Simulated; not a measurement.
# B2N4Li6, r2SCAN: a self-consistent calculation at fixed positions

Program: an electronic-structure code (development build), plane waves with its own PAW datasets. The cell is a known structure type with other elements put in, at an estimated volume, with no exact symmetry. It was generated, and needn't be a real material.

## Input

Lengths are in Å, energies in eV and positions fractional. Keys for the starting density, mixing and convergence are left out.

```yaml
crystal:
  lattice:
    - [4.73562925, 0.00890763, 0.01210478]
    - [0.00890763, 4.79665564, 0.0121256]
    - [0.01370931, 0.01373309, 5.3173407]
  atoms:
    - { symbol: B, position: [0.017595, 0.993659, 0.005065] }
    - { symbol: B, position: [0.499458, 0.472058, 0.489156] }
    - { symbol: "N", position: [0.310758, 0.288193, 0.520631] }
    - { symbol: "N", position: [0.194228, 0.794825, 0.0] }
    - { symbol: "N", position: [0.71201, 0.703956, 0.513843] }
    - { symbol: "N", position: [0.796314, 0.208321, 0.006988] }
    - { symbol: Li, position: [0.982967, 0.493708, 0.228086] }
    - { symbol: Li, position: [0.993451, 0.508275, 0.752843] }
    - { symbol: Li, position: [0.500892, 0.021334, 0.25444] }
    - { symbol: Li, position: [0.499427, 0.987418, 0.767054] }
    - { symbol: Li, position: [0.005151, 0.018061, 0.497971] }
    - { symbol: Li, position: [0.512167, 0.490114, 0.989405] }
kpoints:
  mp_grid: { grid: [4, 4, 4], shift: [0.5, 0.5, 0.5] }
magnetization:
  spin_polarized: false
scf:
  occupations: { method: gaussian, width: 0.1674 }
  lower_state_search: "off"
hamiltonian:
  pseudopotentials: { kind: paw }
  xc: r2scan
basis:
  ecutwfc: 500
```

## Result

- Free energy: -3093.2844 eV per cell, -257.7737 eV per atom (its zero depends on the PAW datasets)
- Energy extrapolated to zero smearing: -3093.2844 eV per cell
- Valence electrons: 44
- k-points at the start of the run: 32
- Spin: not polarised

Electrons near each atom are the smooth valence density's integral over a sphere (radii in Å: B 1.15, N 1.02, Li 1.40). The spheres may overlap, only waves up to 11 Å⁻¹ are summed, and the values aren't ionic charges.

| Atom | Electrons |
|---|---|
| B 1 | 4.30 |
| B 2 | 4.18 |
| N 3 | 5.22 |
| N 4 | 5.22 |
| N 5 | 4.93 |
| N 6 | 5.02 |
| Li 7 | 3.16 |
| Li 8 | 3.19 |
| Li 9 | 3.11 |
| Li 10 | 3.17 |
| Li 11 | 3.06 |
| Li 12 | 3.11 |

Long-wave Fourier components of the smooth valence density, as its integral over the cell times exp(-iG·r), in electrons:

| h k l | d, Å | Re | Im |
|---|---|---|---|
| 0 0 1 | 5.317 | 0.58 | 0.73 |
| 0 1 0 | 4.797 | 0.05 | -0.84 |
| 1 0 0 | 4.736 | 0.07 | 0.57 |
| 0 1 1 | 3.571 | 2.57 | 0.07 |
| 0 1 -1 | 3.553 | 3.81 | 0.88 |
| 1 0 1 | 3.545 | 4.67 | -0.42 |
| 1 0 -1 | 3.527 | 3.74 | 0.40 |
| 1 1 0 | 3.376 | 0.04 | 0.16 |
| 1 -1 0 | 3.364 | -0.01 | -2.05 |
| 1 1 1 | 2.860 | 12.3 | -1.09 |
| 1 -1 1 | 2.843 | -13.1 | 0.85 |
| 1 -1 -1 | 2.843 | -12.7 | -0.81 |
| 1 1 -1 | 2.841 | 12.2 | 0.53 |
| 0 0 2 | 2.659 | 11.0 | -1.22 |

This state isn't known to be the ground state.
